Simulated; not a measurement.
# As2Li6, a composed functional: a self-consistent calculation at fixed positions

Program: an electronic-structure code (development build), plane waves with its own PAW datasets. The cell is a crystal's, with a point defect. It was generated, and needn't be a real material.

## Input

Lengths are in Å, energies in eV and positions fractional. Keys for the starting density, mixing and convergence are left out.

```yaml
crystal:
  lattice:
    - [2.144673, 3.737175, 0.011662]
    - [-2.123291, 3.72483, -0.004057]
    - [0.027984, 0.007817, 7.611519]
  atoms:
    - { symbol: As, position: [0.279891, 0.430708, 0.221826] }
    - { symbol: Li, position: [0.684719, 0.6374, 0.727845] }
    - { symbol: Li, position: [0.015583, 0.976191, 0.266042] }
    - { symbol: Li, position: [0.995893, 0.049961, 0.792216] }
    - { symbol: Li, position: [0.30074, 0.386503, 0.560328] }
    - { symbol: As, position: [0.682353, 0.544705, 0.115081] }
    - { symbol: Li, position: [0.332089, 0.341106, 0.92013] }
    - { symbol: Li, position: [0.697509, 0.693801, 0.434638] }
kpoints:
  mp_grid: { grid: [3, 3, 2], shift: [0, 0, 0] }
magnetization:
  spin_polarized: false
scf:
  occupations: { method: fermi_dirac }
hamiltonian:
  pseudopotentials: { kind: paw }
  xc:
    exchange: hjs_pbesol
    correlation: pbesol
    exx: { coeff: 0.309, omega: 0.171 }
basis:
  ecutwfc: 420
```

## Result

The hybrid ran on the mesh above. Its free energy and density were then corrected to a 5×5×3 mesh, by adding the change that a PBEsol run showed between the two meshes.

- Free energy: -10880.7755 eV per cell, -1360.0969 eV per atom (its zero depends on the PAW datasets)
- Valence electrons: 48
- k-points at the start of the run: 10
- Spin: not polarised

Electrons near each atom are the smooth valence density's integral over a sphere (radii in Å: As 1.40, Li 1.40). The spheres may overlap, only waves up to 11 Å⁻¹ are summed, and the values aren't ionic charges.

| Atom | Electrons |
|---|---|
| As 1 | 14.54 |
| Li 2 | 2.75 |
| Li 3 | 3.40 |
| Li 4 | 2.63 |
| Li 5 | 2.78 |
| As 6 | 14.37 |
| Li 7 | 2.94 |
| Li 8 | 2.78 |

Long-wave Fourier components of the smooth valence density, as its integral over the cell times exp(-iG·r), in electrons:

| h k l | d, Å | Re | Im |
|---|---|---|---|
| 0 0 1 | 7.611 | 10.3 | -19.2 |
| 0 0 2 | 3.806 | -11.2 | -12.8 |
| 1 1 0 | 3.731 | -1.36 | -0.03 |
| 1 0 0 | 3.714 | -5.83 | -0.98 |
| 0 1 0 | 3.696 | -21.9 | -1.65 |
| 1 1 1 | 3.353 | 5.98 | -4.72 |
| 1 0 1 | 3.348 | -6.77 | 7.50 |
| 1 1 -1 | 3.348 | -1.27 | -5.61 |
| 0 1 -1 | 3.331 | -6.91 | -15.0 |
| 1 0 -1 | 3.328 | 0.66 | 0.26 |
| 0 1 1 | 3.317 | -8.89 | 13.3 |
| 1 0 2 | 2.668 | 2.02 | 12.4 |
| 1 1 2 | 2.667 | -7.41 | -6.97 |
| 1 1 -2 | 2.662 | 3.74 | -6.21 |

This state isn't known to be the ground state.
